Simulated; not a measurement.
# Cd6P4, r2SCAN: a self-consistent calculation at fixed positions

Program: an electronic-structure code (development build), plane waves with its own PAW datasets. The cell is a known structure type with other elements put in, at an estimated volume. It was generated, and needn't be a real material.

## Input

Lengths are in Å, energies in eV and positions fractional. Keys for the starting density, mixing and convergence are left out.

```yaml
crystal:
  lattice:
    - [6.397257, 0.0, 0.0]
    - [0.0, 6.397257, 0.0]
    - [0.0, 0.0, 6.397257]
  atoms:
    - { symbol: Cd, position: [0.0, 0.5, 0.5] }
    - { symbol: Cd, position: [0.0, 0.5, 0.0] }
    - { symbol: Cd, position: [0.5, 0.0, 0.5] }
    - { symbol: Cd, position: [0.0, 0.0, 0.5] }
    - { symbol: Cd, position: [0.5, 0.0, 0.0] }
    - { symbol: Cd, position: [0.5, 0.5, 0.0] }
    - { symbol: P, position: [0.25, 0.25, 0.25] }
    - { symbol: P, position: [0.25, 0.75, 0.75] }
    - { symbol: P, position: [0.75, 0.75, 0.25] }
    - { symbol: P, position: [0.75, 0.25, 0.75] }
kpoints:
  mp_grid: { grid: [3, 3, 3], shift: [0.0, 0.0, 0.0] }
magnetization:
  spin_polarized: false
scf:
  occupations: { method: fermi_dirac }
  lower_state_search: "off"
hamiltonian:
  pseudopotentials: { kind: paw }
  xc: r2scan
basis:
  ecutwfc: 500
```

## Result

- Free energy: -52644.8152 eV per cell, -5264.4815 eV per atom (its zero depends on the PAW datasets)
- Energy extrapolated to zero smearing: -52644.7816 eV per cell
- Valence electrons: 140
- k-points at the start of the run: 4
- Spin: not polarised

Electrons near each atom are the smooth valence density's integral over a sphere (radii in Å: Cd 1.40, P 1.39). The spheres may overlap, only waves up to 11 Å⁻¹ are summed, and the values aren't ionic charges.

| Atom | Electrons |
|---|---|
| Cd 1 | 18.63 |
| Cd 2 | 18.63 |
| Cd 3 | 18.63 |
| Cd 4 | 18.63 |
| Cd 5 | 18.63 |
| Cd 6 | 18.63 |
| P 7 | 4.35 |
| P 8 | 4.35 |
| P 9 | 4.35 |
| P 10 | 4.35 |

Long-wave Fourier components of the smooth valence density, as its integral over the cell times exp(-iG·r), in electrons:

| h k l | d, Å | Re | Im |
|---|---|---|---|
| 0 1 1 | 4.524 | -32.6 | 0.00 |
| 0 1 -1 | 4.524 | -32.6 | 0.00 |
| 1 0 1 | 4.524 | -32.6 | 0.00 |
| 1 0 -1 | 4.524 | -32.6 | 0.00 |
| 1 1 0 | 4.524 | -32.6 | 0.00 |
| 1 -1 0 | 4.524 | -32.6 | 0.00 |
| 1 1 1 | 3.693 | 0.00 | 10.4 |
| 1 1 -1 | 3.693 | 0.00 | -10.4 |
| 1 -1 1 | 3.693 | 0.00 | -10.4 |
| 1 -1 -1 | 3.693 | 0.00 | 10.4 |
| 0 0 2 | 3.199 | 75.9 | 0.00 |
| 0 2 0 | 3.199 | 75.9 | 0.00 |
| 2 0 0 | 3.199 | 75.9 | 0.00 |
| 1 1 2 | 2.612 | -24.3 | 0.00 |

This state isn't known to be the ground state.
